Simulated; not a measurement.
# Lu2Si4Ru6, a composed functional: a self-consistent calculation at fixed positions

Program: an electronic-structure code (development build), plane waves with its own PAW datasets. The cell is a slab in vacuum. It was generated, and needn't be a real material.

## Input

Lengths are in Å, energies in eV and positions fractional. Keys for the starting density, mixing and convergence are left out.

```yaml
crystal:
  lattice:
    - [5.643026, 0.0, 0.0]
    - [-2.873337, -4.682547, 0.0]
    - [0.0, 0.0, 22.37831082]
  atoms:
    - { symbol: Lu, position: [0.982321, 0.998201, 0.37983207] }
    - { symbol: Lu, position: [0.993031, 0.006097, 0.54280268] }
    - { symbol: Si, position: [0.356442, 0.682909, 0.38367518] }
    - { symbol: Si, position: [0.354083, 0.696, 0.5349044] }
    - { symbol: Si, position: [0.680587, 0.346738, 0.38289909] }
    - { symbol: Si, position: [0.653595, 0.354078, 0.54180182] }
    - { symbol: Ru, position: [0.49243, 0.995388, 0.4678259] }
    - { symbol: Ru, position: [0.518903, 0.032831, 0.61791092] }
    - { symbol: Ru, position: [0.01032, 0.532229, 0.45847045] }
    - { symbol: Ru, position: [0.021688, 0.600542, 0.61966157] }
    - { symbol: Ru, position: [0.493613, 0.483893, 0.45705737] }
    - { symbol: Ru, position: [0.540187, 0.539801, 0.62016794] }
kpoints:
  mp_grid: { grid: [4, 4, 1], shift: [0.5, 0.0, 0.0] }
magnetization:
  spin_polarized: false
scf:
  occupations: { method: fermi_dirac }
  lower_state_search: "off"
hamiltonian:
  pseudopotentials: { kind: paw }
  xc: { exchange: r2scan, correlation: pbe }
efield:
  axis: 3
  dipole_correction: true
basis:
  ecutwfc: 500
```

## Result

- Free energy: -67376.4212 eV per cell, -5614.7018 eV per atom (its zero depends on the PAW datasets)
- Energy extrapolated to zero smearing: -67376.2189 eV per cell
- Valence electrons: 162
- k-points at the start of the run: 8
- Spin: not polarised

Electrons near each atom are the smooth valence density's integral over a sphere (radii in Å: Lu 1.40, Si 1.40, Ru 1.40). The spheres may overlap, only waves up to 11 Å⁻¹ are summed, and the values aren't ionic charges.

| Atom | Electrons |
|---|---|
| Lu 1 | 22.64 |
| Lu 2 | 22.75 |
| Si 3 | 3.63 |
| Si 4 | 4.47 |
| Si 5 | 3.61 |
| Si 6 | 4.28 |
| Ru 7 | 15.76 |
| Ru 8 | 15.22 |
| Ru 9 | 15.51 |
| Ru 10 | 15.11 |
| Ru 11 | 15.59 |
| Ru 12 | 15.18 |

Long-wave Fourier components of the smooth valence density, as the integral over the cell of the density times exp(-iG·r), in electrons:

| h k l | d, Å | Re | Im |
|---|---|---|---|
| 0 0 1 | 22.378 | -136 | 7.14 |
| 0 0 2 | 11.189 | 73.5 | -8.79 |
| 0 0 3 | 7.459 | -7.48 | 2.88 |
| 0 0 4 | 5.595 | -31.3 | 7.95 |
| 1 -1 0 | 4.857 | 12.9 | -6.61 |
| 1 0 0 | 4.810 | 10.6 | 4.71 |
| 1 -1 1 | 4.747 | -5.03 | -7.35 |
| 1 -1 -1 | 4.747 | -15.9 | 17.6 |
| 1 0 1 | 4.702 | -9.78 | -16.2 |
| 1 0 -1 | 4.702 | -7.67 | 9.94 |
| 0 1 0 | 4.683 | 14.1 | 9.86 |
| 0 1 1 | 4.583 | -16.6 | -17.9 |
| 0 1 -1 | 4.583 | -7.48 | 2.95 |
| 0 0 5 | 4.476 | 32.8 | -18.1 |

This state isn't known to be the ground state.
